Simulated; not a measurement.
# AgCu3Se8, PBE: a self-consistent calculation at fixed positions

Program: an electronic-structure code (development build), plane waves with its own PAW datasets. The cell is a crystal's, with a point defect. It was generated, and needn't be a real material.

## Input

Lengths are in Å, energies in eV and positions fractional. Keys for the starting density, mixing and convergence are left out.

```yaml
crystal:
  lattice:
    - [6.070426, 0.152703, -0.032202]
    - [0.152703, 6.268418, -0.053467]
    - [-0.032202, -0.053467, 6.057675]
  atoms:
    - { symbol: Ag, position: [0.009914, 0.975427, 0.017667] }
    - { symbol: Cu, position: [0.504241, 0.986284, 0.519948] }
    - { symbol: Cu, position: [0.465521, 0.490398, 0.042807] }
    - { symbol: Cu, position: [0.978048, 0.503204, 0.472892] }
    - { symbol: Se, position: [0.389852, 0.375529, 0.386734] }
    - { symbol: Se, position: [0.131972, 0.612614, 0.879525] }
    - { symbol: Se, position: [0.864945, 0.101322, 0.617851] }
    - { symbol: Se, position: [0.571049, 0.872287, 0.099244] }
    - { symbol: Se, position: [0.558445, 0.600767, 0.621006] }
    - { symbol: Se, position: [0.868305, 0.37507, 0.095125] }
    - { symbol: Se, position: [0.135322, 0.897926, 0.397826] }
    - { symbol: Se, position: [0.402096, 0.151452, 0.867946] }
kpoints:
  mp_grid: { grid: [3, 3, 3], shift: [0.5, 0.5, 0.0] }
magnetization:
  spin_polarized: false
scf:
  occupations: { method: fermi_dirac }
  lower_state_search: "off"
hamiltonian:
  pseudopotentials: { kind: paw }
  xc: pbe
basis:
  ecutwfc: 420
```

## Result

- Free energy: -71217.9350 eV per cell, -5934.8279 eV per atom (its zero depends on the PAW datasets)
- Energy extrapolated to zero smearing: -71217.8161 eV per cell
- Valence electrons: 204
- k-points at the start of the run: 14
- Spin: not polarised

Electrons near each atom are the smooth valence density's integral over a sphere (radii in Å: Ag 1.40, Cu 1.40, Se 1.40). The spheres may overlap, only waves up to 11 Å⁻¹ are summed, and the values aren't ionic charges.

| Atom | Electrons |
|---|---|
| Ag 1 | 18.22 |
| Cu 2 | 18.70 |
| Cu 3 | 18.87 |
| Cu 4 | 18.27 |
| Se 5 | 15.19 |
| Se 6 | 15.00 |
| Se 7 | 14.98 |
| Se 8 | 14.96 |
| Se 9 | 15.08 |
| Se 10 | 14.94 |
| Se 11 | 15.05 |
| Se 12 | 15.04 |

Long-wave Fourier components of the smooth valence density, as its integral over the cell times exp(-iG·r), in electrons:

| h k l | d, Å | Re | Im |
|---|---|---|---|
| 0 1 0 | 6.262 | -2.31 | -0.33 |
| 1 0 0 | 6.065 | -11.1 | -8.02 |
| 0 0 1 | 6.057 | -0.71 | -1.79 |
| 1 1 0 | 4.468 | 7.81 | 4.84 |
| 0 1 -1 | 4.391 | -5.42 | -6.37 |
| 0 1 1 | 4.317 | -3.88 | 5.34 |
| 1 0 -1 | 4.307 | 1.08 | 0.24 |
| 1 0 1 | 4.264 | -0.96 | -6.36 |
| 1 -1 0 | 4.253 | -3.87 | 1.14 |
| 1 1 -1 | 3.629 | 26.7 | 7.27 |
| 1 1 1 | 3.563 | 11.3 | 2.02 |
| 1 -1 1 | 3.488 | 14.4 | -2.77 |
| 1 -1 -1 | 3.473 | 22.6 | 4.89 |
| 0 2 0 | 3.131 | 64.0 | 9.00 |

This state isn't known to be the ground state.
